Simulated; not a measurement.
# Bi4As4Se4, r2SCAN with spin-orbit coupling: a self-consistent calculation at fixed positions

Program: an electronic-structure code (development build), plane waves with its own PAW datasets. The cell is a known structure type with other elements put in, at an estimated volume. It was generated, and needn't be a real material.

## Input

Lengths are in Å, energies in eV and positions fractional. Keys for the starting density, mixing and convergence are left out.

```yaml
crystal:
  lattice:
    - [6.535813, 0.0, 0.0]
    - [0.0, 6.535813, 0.0]
    - [0.0, 0.0, 6.535813]
  atoms:
    - { symbol: Bi, position: [0.0001, 0.0001, 0.0001] }
    - { symbol: Bi, position: [0.4999, 0.9999, 0.5001] }
    - { symbol: Bi, position: [0.5001, 0.4999, 0.9999] }
    - { symbol: Bi, position: [0.9999, 0.5001, 0.4999] }
    - { symbol: As, position: [0.6208, 0.6208, 0.6208] }
    - { symbol: As, position: [0.8792, 0.3792, 0.1208] }
    - { symbol: As, position: [0.1208, 0.8792, 0.3792] }
    - { symbol: As, position: [0.3792, 0.1208, 0.8792] }
    - { symbol: Se, position: [0.3789, 0.3789, 0.3789] }
    - { symbol: Se, position: [0.1211, 0.6211, 0.8789] }
    - { symbol: Se, position: [0.8789, 0.1211, 0.6211] }
    - { symbol: Se, position: [0.6211, 0.8789, 0.1211] }
kpoints:
  mp_grid: { grid: [3, 3, 3], shift: [0.5, 0.5, 0.5] }
magnetization:
  noncollinear: true
  spin_orbit: true
scf:
  occupations: { method: fermi_dirac }
hamiltonian:
  pseudopotentials: { kind: paw_fr }
  xc: r2scan
basis:
  ecutwfc: 500
```

## Result

- Free energy: -90849.8702 eV per cell, -7570.8225 eV per atom (its zero depends on the PAW datasets)
- Energy extrapolated to zero smearing: -90849.7601 eV per cell
- Valence electrons: 184
- k-points at the start of the run: 4
- Spin: spinor wavefunctions, with every site's spin moment under 0.01 μB

Electrons near each atom are the smooth valence density's integral over a sphere (radii in Å: Bi 1.40, As 1.40, Se 1.40). The spheres may overlap, only waves up to 11 Å⁻¹ are summed, and the values aren't ionic charges.

| Atom | Electrons |
|---|---|
| Bi 1 | 13.01 |
| Bi 2 | 13.01 |
| Bi 3 | 13.01 |
| Bi 4 | 13.01 |
| As 5 | 14.05 |
| As 6 | 14.05 |
| As 7 | 14.05 |
| As 8 | 14.05 |
| Se 9 | 15.09 |
| Se 10 | 15.09 |
| Se 11 | 15.09 |
| Se 12 | 15.09 |

Long-wave Fourier components of the smooth valence density, as its integral over the cell times exp(-iG·r), in electrons:

| h k l | d, Å | Re | Im |
|---|---|---|---|
| 0 1 1 | 4.622 | 0.00 | 1.85 |
| 0 1 -1 | 4.622 | 0.00 | 1.85 |
| 1 0 1 | 4.622 | 0.00 | 1.85 |
| 1 0 -1 | 4.622 | 0.00 | -1.85 |
| 1 1 0 | 4.622 | 0.00 | 1.85 |
| 1 -1 0 | 4.622 | 0.00 | 1.85 |
| 1 1 1 | 3.773 | 2.60 | 1.33 |
| 1 1 -1 | 3.773 | 2.60 | -1.33 |
| 1 -1 1 | 3.773 | 2.60 | -1.33 |
| 1 -1 -1 | 3.773 | 2.60 | 1.33 |
| 0 0 2 | 3.268 | 38.9 | 0.00 |
| 0 2 0 | 3.268 | 38.9 | 0.00 |
| 2 0 0 | 3.268 | 38.9 | 0.00 |
| 0 1 2 | 2.923 | 0.00 | -2.41 |

This state isn't known to be the ground state.
